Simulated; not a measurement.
# BaNd2NiO5, a composed functional: a self-consistent calculation at fixed positions

Program: an electronic-structure code (development build), plane waves with its own PAW datasets. The cell is strained, with displaced atoms. It was generated, and needn't be a real material.

## Input

Lengths are in Å, energies in eV and positions fractional. Keys for the starting density, mixing and convergence are left out.

```yaml
crystal:
  lattice:
    - [0.025458, 5.995969, 0.048565]
    - [3.927322, 0.016432, 0.001941]
    - [1.973437, 2.958516, -5.878674]
  atoms:
    - { symbol: Ba, position: [0.987993, 0.005965, 0.015641] }
    - { symbol: Nd, position: [0.699675, 0.219914, 0.578586] }
    - { symbol: Nd, position: [0.313073, 0.800556, 0.402401] }
    - { symbol: Ni, position: [0.493405, 0.504726, 0.998261] }
    - { symbol: O, position: [0.121589, 0.382739, 0.268933] }
    - { symbol: O, position: [0.605495, 0.374441, 0.304127] }
    - { symbol: O, position: [0.908421, 0.609493, 0.703375] }
    - { symbol: O, position: [0.398666, 0.646583, 0.712429] }
    - { symbol: O, position: [0.497652, 0.000943, 0.002817] }
kpoints:
  mp_grid: { grid: [4, 5, 3], shift: [0.5, 0.5, 0.5] }
magnetization:
  spin_polarized: false
scf:
  occupations: { method: fermi_dirac, width: 0.1306 }
  lower_state_search: "off"
hamiltonian:
  pseudopotentials: { kind: paw }
  xc: { exchange: rpbe, correlation: lda }
basis:
  ecutwfc: 420
```

## Result

- Free energy: -29611.2068 eV per cell, -3290.1341 eV per atom (its zero depends on the PAW datasets)
- Energy extrapolated to zero smearing: -29610.4294 eV per cell
- Valence electrons: 86
- k-points at the start of the run: 30
- Spin: not polarised

Electrons near each atom are the smooth valence density's integral over a sphere (radii in Å: Ba 1.40, Nd 1.40, Ni 1.38, O 0.95). The spheres may overlap, only waves up to 11 Å⁻¹ are summed, and the values aren't ionic charges.

| Atom | Electrons |
|---|---|
| Ba 1 | 7.38 |
| Nd 2 | 11.65 |
| Nd 3 | 11.62 |
| Ni 4 | 17.67 |
| O 5 | 5.65 |
| O 6 | 5.72 |
| O 7 | 5.62 |
| O 8 | 5.66 |
| O 9 | 5.73 |

Long-wave Fourier components of the smooth valence density, as its integral over the cell times exp(-iG·r), in electrons:

| h k l | d, Å | Re | Im |
|---|---|---|---|
| 0 0 1 | 5.903 | 5.04 | -1.76 |
| 1 0 0 | 5.381 | -22.6 | -0.67 |
| 1 0 1 | 5.311 | -18.9 | -1.60 |
| 0 1 0 | 3.728 | -15.3 | 0.23 |
| 0 1 1 | 3.725 | -10.5 | -0.45 |
| 1 0 -1 | 3.315 | -2.42 | -1.98 |
| 1 1 1 | 3.298 | -0.69 | 0.92 |
| 1 -1 0 | 3.272 | -2.62 | 1.26 |
| 1 0 2 | 3.266 | -6.25 | -1.21 |
| 2 0 1 | 2.998 | 16.2 | 2.87 |
| 0 0 2 | 2.952 | 11.3 | -0.51 |
| 1 1 0 | 2.891 | 22.3 | -0.92 |
| 1 -1 -1 | 2.872 | 22.2 | 3.51 |
| 1 1 2 | 2.867 | 23.1 | 2.61 |

This state isn't known to be the ground state.
